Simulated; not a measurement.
# Cr2Te2, PBE with spin-orbit coupling: a self-consistent calculation at fixed positions

Program: an electronic-structure code (development build), plane waves with its own PAW datasets. The cell is a known structure type with other elements put in, then strained and with its atoms displaced. It was generated, and needn't be a real material.

## Input

Lengths are in Å, energies in eV and positions fractional. Keys for the starting density, mixing and convergence are left out.

```yaml
crystal:
  lattice:
    - [3.944272, 0.01196, 0.026998]
    - [-1.961778, 3.029329, -0.001486]
    - [0.040149, 0.020628, 5.55641]
  atoms:
    - { symbol: Cr, position: [0.056662, 0.016404, 0.003757], spin: 3, spin_axis: [0.00723, 0.00371, 0.99997] }
    - { symbol: Cr, position: [0.036285, 0.994581, 0.485061], spin: 3, spin_axis: [0.00723, 0.00371, 0.99997] }
    - { symbol: Te, position: [0.343559, 0.643793, 0.237419] }
    - { symbol: Te, position: [0.711696, 0.351301, 0.802146] }
kpoints:
  mp_grid: { grid: [5, 6, 3], shift: [0.0, 0.5, 0.0] }
magnetization:
  noncollinear: true
  spin_orbit: true
scf:
  occupations: { method: gaussian, width: 0.024 }
hamiltonian:
  pseudopotentials: { kind: paw_fr }
  xc: pbe
basis:
  ecutwfc: 420
```

## Result

- Free energy: -20718.2464 eV per cell, -5179.5616 eV per atom (its zero depends on the PAW datasets)
- Energy extrapolated to zero smearing: -20718.2459 eV per cell
- Valence electrons: 60
- k-points at the start of the run: 90
- Spin: spinor wavefunctions
- Total spin moment of the cell: about (-0.2, 1.2, 1.0) μB

Electrons near each atom are the smooth valence density's integral over a sphere (radii in Å: Cr 1.40, Te 1.40). The spheres may overlap, only waves up to 11 Å⁻¹ are summed, and the values aren't ionic charges. The spin moments are the program's own, under a smooth weight round each atom that overlaps its neighbours', so an atom can show some of a neighbour's spin and they needn't add up to the total.

| Atom | Electrons | Spin moment (x, y, z), μB |
|---|---|---|
| Cr 1 | 14.39 | 0.17, -0.90, -0.70 |
| Cr 2 | 13.65 | -0.38, 1.93, 1.59 |
| Te 3 | 14.65 | 0.00, 0.00, 0.00 |
| Te 4 | 14.58 | 0.01, -0.03, -0.02 |

Long-wave Fourier components of the smooth valence density, as its integral over the cell times exp(-iG·r), in electrons:

| h k l | d, Å | Re | Im |
|---|---|---|---|
| 0 0 1 | 5.556 | 5.46 | -2.12 |
| 1 0 0 | 3.317 | 11.2 | -4.41 |
| 1 -1 0 | 3.298 | 9.81 | -3.29 |
| 0 1 0 | 3.035 | 7.51 | -0.86 |
| 1 0 1 | 2.868 | -17.4 | 2.95 |
| 1 -1 1 | 2.845 | 12.8 | -5.21 |
| 1 0 -1 | 2.828 | 14.5 | -0.81 |
| 1 -1 -1 | 2.826 | -16.6 | 2.19 |
| 0 0 2 | 2.778 | 2.16 | 5.27 |
| 0 1 1 | 2.672 | 11.0 | -3.44 |
| 0 1 -1 | 2.655 | -14.9 | -2.27 |
| 1 0 2 | 2.147 | 13.8 | -3.11 |
| 1 -1 2 | 2.133 | 23.2 | -6.99 |
| 1 -1 -2 | 2.117 | 14.5 | -4.46 |

This state isn't known to be the ground state.
